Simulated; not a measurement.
# Sn4Li4Mg2, PBE with spin-orbit coupling: a self-consistent calculation at fixed positions

Program: an electronic-structure code (development build), plane waves with its own PAW datasets. The cell is a known structure type with other elements put in, at an estimated volume. It was generated, and needn't be a real material.

## Input

Lengths are in Å, energies in eV and positions fractional. Keys for the starting density, mixing and convergence are left out.

```yaml
crystal:
  lattice:
    - [7.495406, 0.0, 0.0]
    - [0.0, 7.495406, 0.0]
    - [0.0, 0.0, 3.750211]
  atoms:
    - { symbol: Sn, position: [0.3805, 0.8805, 0.0] }
    - { symbol: Sn, position: [0.1195, 0.3805, 0.0] }
    - { symbol: Sn, position: [0.6195, 0.1195, 0.0] }
    - { symbol: Sn, position: [0.8805, 0.6195, 0.0] }
    - { symbol: Li, position: [0.17368, 0.67368, 0.5] }
    - { symbol: Li, position: [0.32632, 0.17368, 0.5] }
    - { symbol: Li, position: [0.82632, 0.32632, 0.5] }
    - { symbol: Li, position: [0.67368, 0.82632, 0.5] }
    - { symbol: Mg, position: [0.0, 0.0, 0.0] }
    - { symbol: Mg, position: [0.5, 0.5, 0.0] }
kpoints:
  mp_grid: { grid: [3, 3, 5], shift: [0.5, 0.5, 0.5] }
magnetization:
  noncollinear: true
  spin_orbit: true
scf:
  occupations: { method: fermi_dirac }
hamiltonian:
  pseudopotentials: { kind: paw_fr }
  xc: pbe
basis:
  ecutwfc: 420
```

## Result

- Free energy: -28773.1854 eV per cell, -2877.3185 eV per atom (its zero depends on the PAW datasets)
- Energy extrapolated to zero smearing: -28773.1334 eV per cell
- Valence electrons: 88
- k-points at the start of the run: 9
- Spin: spinor wavefunctions, with every site's spin moment under 0.01 μB

Electrons near each atom are the smooth valence density's integral over a sphere (radii in Å: Sn 1.40, Li 1.40, Mg 1.40). The spheres may overlap, only waves up to 11 Å⁻¹ are summed, and the values aren't ionic charges.

| Atom | Electrons |
|---|---|
| Sn 1 | 12.42 |
| Sn 2 | 12.42 |
| Sn 3 | 12.42 |
| Sn 4 | 12.42 |
| Li 5 | 2.69 |
| Li 6 | 2.69 |
| Li 7 | 2.69 |
| Li 8 | 2.69 |
| Mg 9 | 8.83 |
| Mg 10 | 8.83 |

Long-wave Fourier components of the smooth valence density, as its integral over the cell times exp(-iG·r), in electrons:

| h k l | d, Å | Re | Im |
|---|---|---|---|
| 1 1 0 | 5.300 | -9.37 | 0.00 |
| 1 -1 0 | 5.300 | -9.37 | 0.00 |
| 0 0 1 | 3.750 | 46.0 | 0.00 |
| 0 2 0 | 3.748 | 13.2 | 0.00 |
| 2 0 0 | 3.748 | 13.2 | 0.00 |
| 1 2 0 | 3.352 | 18.7 | 0.00 |
| 1 -2 0 | 3.352 | -18.7 | 0.00 |
| 2 1 0 | 3.352 | -18.7 | 0.00 |
| 2 -1 0 | 3.352 | 18.7 | 0.00 |
| 1 1 1 | 3.061 | -1.84 | 0.00 |
| 1 1 -1 | 3.061 | -1.84 | 0.00 |
| 1 -1 1 | 3.061 | -1.84 | 0.00 |
| 1 -1 -1 | 3.061 | -1.84 | 0.00 |
| 0 2 1 | 2.651 | 19.3 | 0.00 |

This state isn't known to be the ground state.
